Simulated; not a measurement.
# S2Re2, PBE with spin-orbit coupling: a self-consistent calculation at fixed positions

Program: an electronic-structure code (development build), plane waves with its own PAW datasets. The cell is a known structure type with other elements put in, at an estimated volume. It was generated, and needn't be a real material.

## Input

Lengths are in Å, energies in eV and positions fractional. Keys for the starting density, mixing and convergence are left out.

```yaml
crystal:
  lattice:
    - [0.0, 2.70578745, 2.70578745]
    - [2.70578745, 0.0, 2.70578745]
    - [5.4115749, 5.4115749, 0.0]
  atoms:
    - { symbol: S, position: [0.0, 0.0, 0.0] }
    - { symbol: S, position: [0.0, 0.0, 0.5] }
    - { symbol: Re, position: [0.25, 0.25, 0.125], spin: 2, spin_axis: [0.70711, 0.70711, 0.0] }
    - { symbol: Re, position: [0.25, 0.25, 0.625], spin: 2, spin_axis: [0.70711, 0.70711, 0.0] }
kpoints:
  mp_grid: { grid: [6, 6, 3], shift: [0.0, 0.0, 0.5] }
magnetization:
  noncollinear: true
  spin_orbit: true
scf:
  occupations: { method: fermi_dirac }
hamiltonian:
  pseudopotentials: { kind: paw_fr }
  xc: pbe
basis:
  ecutwfc: 420
```

## Result

- Free energy: -23592.3439 eV per cell, -5898.0860 eV per atom (its zero depends on the PAW datasets)
- Energy extrapolated to zero smearing: -23592.2803 eV per cell
- Valence electrons: 42
- k-points at the start of the run: 57
- Spin: spinor wavefunctions, with every site's spin moment under 0.01 μB

Electrons near each atom are the smooth valence density's integral over a sphere (radii in Å: S 1.32, Re 1.40). The spheres may overlap, only waves up to 11 Å⁻¹ are summed, and the values aren't ionic charges.

| Atom | Electrons |
|---|---|
| S 1 | 5.81 |
| S 2 | 5.81 |
| Re 3 | 13.72 |
| Re 4 | 13.72 |

Long-wave Fourier components of the smooth valence density, as its integral over the cell times exp(-iG·r), in electrons:

| h k l | d, Å | Re | Im |
|---|---|---|---|
| 0 0 2 | 3.124 | 5.52 | -17.1 |
| 0 1 0 | 3.124 | 5.52 | -17.1 |
| 1 0 0 | 3.124 | 5.52 | -17.1 |
| 1 1 2 | 3.124 | 5.52 | 17.1 |
| 0 1 2 | 2.706 | -10.5 | 0.00 |
| 1 0 2 | 2.706 | -10.5 | 0.00 |
| 1 1 0 | 2.706 | -10.5 | 0.00 |
| 0 1 -2 | 1.913 | 9.65 | 0.00 |
| 1 0 -2 | 1.913 | 9.65 | 0.00 |
| 1 1 4 | 1.913 | 9.65 | 0.00 |
| 1 2 2 | 1.913 | 9.64 | 0.00 |
| 1 -1 0 | 1.913 | 9.64 | 0.00 |
| 2 1 2 | 1.913 | 9.64 | 0.00 |
| 0 1 4 | 1.632 | 0.14 | 5.78 |

This state isn't known to be the ground state.
